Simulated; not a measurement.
# Br4N2C8, a composed functional: a self-consistent calculation at fixed positions

Program: an electronic-structure code (development build), plane waves with its own PAW datasets. The cell is disordered. It was generated, and needn't be a real material.

## Input

Lengths are in Å, energies in eV and positions fractional. Keys for the starting density, mixing and convergence are left out.

```yaml
crystal:
  lattice:
    - [6.549232, -0.42211, -0.304928]
    - [-0.363737, 5.88052, -0.449228]
    - [0.233734, -1.034176, 7.171389]
  atoms:
    - { symbol: Br, position: [0.450438, 0.557888, 0.440993] }
    - { symbol: Br, position: [0.043139, 0.485469, 0.674754] }
    - { symbol: Br, position: [0.461606, 0.106492, 0.104027] }
    - { symbol: Br, position: [0.774141, 0.935835, 0.712859] }
    - { symbol: "N", position: [0.866321, 0.560895, 0.341893] }
    - { symbol: "N", position: [0.491451, 0.416669, 0.784528] }
    - { symbol: C, position: [0.783896, 0.819476, 0.074355] }
    - { symbol: C, position: [0.123617, 0.841643, 0.238021] }
    - { symbol: C, position: [0.197192, 0.105814, 0.791647] }
    - { symbol: C, position: [0.742021, 0.184503, 0.420206] }
    - { symbol: C, position: [0.372373, 0.08688, 0.485197] }
    - { symbol: C, position: [0.792685, 0.388095, 0.977265] }
    - { symbol: C, position: [0.23573, 0.484957, 0.030966] }
    - { symbol: C, position: [0.007023, 0.206128, 0.176224] }
kpoints:
  mp_grid: { grid: [3, 3, 3], shift: [0.5, 0.0, 0.5] }
magnetization:
  spin_polarized: false
scf:
  occupations: { method: fermi_dirac }
  lower_state_search: "off"
hamiltonian:
  pseudopotentials: { kind: paw }
  xc: { exchange: slater, correlation: lyp }
basis:
  ecutwfc: 420
```

## Result

- Free energy: -13195.5780 eV per cell, -942.5413 eV per atom (its zero depends on the PAW datasets)
- Energy extrapolated to zero smearing: -13195.3873 eV per cell
- Valence electrons: 70
- k-points at the start of the run: 14
- Spin: not polarised

Electrons near each atom are the smooth valence density's integral over a sphere (radii in Å: Br 1.40, N 1.02, C 1.06). The spheres may overlap, only waves up to 11 Å⁻¹ are summed, and the values aren't ionic charges.

| Atom | Electrons |
|---|---|
| Br 1 | 5.72 |
| Br 2 | 5.72 |
| Br 3 | 5.74 |
| Br 4 | 5.75 |
| N 5 | 4.06 |
| N 6 | 4.04 |
| C 7 | 2.81 |
| C 8 | 2.83 |
| C 9 | 2.81 |
| C 10 | 2.80 |
| C 11 | 2.81 |
| C 12 | 2.81 |
| C 13 | 2.82 |
| C 14 | 2.84 |

Long-wave Fourier components of the smooth valence density, as its integral over the cell times exp(-iG·r), in electrons:

| h k l | d, Å | Re | Im |
|---|---|---|---|
| 0 0 1 | 7.069 | -0.16 | -1.09 |
| 1 0 0 | 6.518 | 0.27 | 2.57 |
| 0 1 0 | 5.719 | -4.13 | -6.91 |
| 0 1 -1 | 5.023 | 0.80 | -0.84 |
| 1 0 -1 | 4.871 | 1.36 | 0.28 |
| 1 0 1 | 4.716 | 1.62 | -1.67 |
| 1 -1 0 | 4.595 | 1.05 | -2.41 |
| 1 -1 1 | 4.159 | -3.42 | 4.45 |
| 1 1 0 | 4.053 | -4.26 | 4.43 |
| 0 1 1 | 4.031 | 4.82 | -4.35 |
| 1 1 -1 | 3.820 | 1.63 | 2.38 |
| 1 -1 -1 | 3.606 | 5.86 | -5.39 |
| 0 0 2 | 3.535 | -2.74 | -1.55 |
| 0 1 -2 | 3.357 | -2.72 | 4.91 |

This state isn't known to be the ground state.
